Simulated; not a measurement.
# SrSe, PBEsol: a self-consistent calculation at fixed positions

Program: an electronic-structure code (development build), plane waves with its own PAW datasets. The cell is a known structure type with other elements put in, at an estimated volume. It was generated, and needn't be a real material.

## Input

Lengths are in Å, energies in eV and positions fractional. Keys for the starting density, mixing and convergence are left out.

```yaml
crystal:
  lattice:
    - [0.0, 3.156504, 3.156504]
    - [3.156504, 0.0, 3.156504]
    - [3.156504, 3.156504, 0.0]
  atoms:
    - { symbol: Sr, position: [0.0, 0.0, 0.0] }
    - { symbol: Se, position: [0.5, 0.5, 0.5] }
kpoints:
  mp_grid: { grid: [5, 5, 5], shift: [0.0, 0.0, 0.0] }
magnetization:
  spin_polarized: false
scf:
  occupations: { method: methfessel_paxton, width: 0.0285 }
  lower_state_search: "off"
hamiltonian:
  pseudopotentials: { kind: paw }
  xc: pbesol
basis:
  ecutwfc: 420
```

## Result

- Free energy: -8920.5504 eV per cell, -4460.2752 eV per atom (its zero depends on the PAW datasets)
- Energy extrapolated to zero smearing: -8920.5504 eV per cell
- Valence electrons: 26
- k-points at the start of the run: 10
- Spin: not polarised

Electrons near each atom are the smooth valence density's integral over a sphere (radii in Å: Sr 1.40, Se 1.40). The spheres may overlap, only waves up to 11 Å⁻¹ are summed, and the values aren't ionic charges.

| Atom | Electrons |
|---|---|
| Sr 1 | 8.06 |
| Se 2 | 15.06 |

Long-wave Fourier components of the smooth valence density, as its integral over the cell times exp(-iG·r), in electrons:

| h k l | d, Å | Re | Im |
|---|---|---|---|
| 0 1 0 | 3.645 | -6.63 | 0.00 |
| 1 0 0 | 3.645 | -6.63 | 0.00 |
| 0 0 1 | 3.645 | -6.63 | 0.00 |
| 1 1 1 | 3.645 | -6.63 | 0.00 |
| 1 1 0 | 3.156 | 16.2 | 0.00 |
| 0 1 1 | 3.156 | 16.2 | 0.00 |
| 1 0 1 | 3.156 | 16.2 | 0.00 |
| 1 -1 0 | 2.232 | 11.5 | 0.00 |
| 1 2 1 | 2.232 | 11.5 | 0.00 |
| 2 1 1 | 2.232 | 11.5 | 0.00 |
| 0 1 -1 | 2.232 | 11.5 | 0.00 |
| 1 0 -1 | 2.232 | 11.5 | 0.00 |
| 1 1 2 | 2.232 | 11.5 | 0.00 |
| 0 2 1 | 1.903 | -5.27 | 0.00 |

This state isn't known to be the ground state.
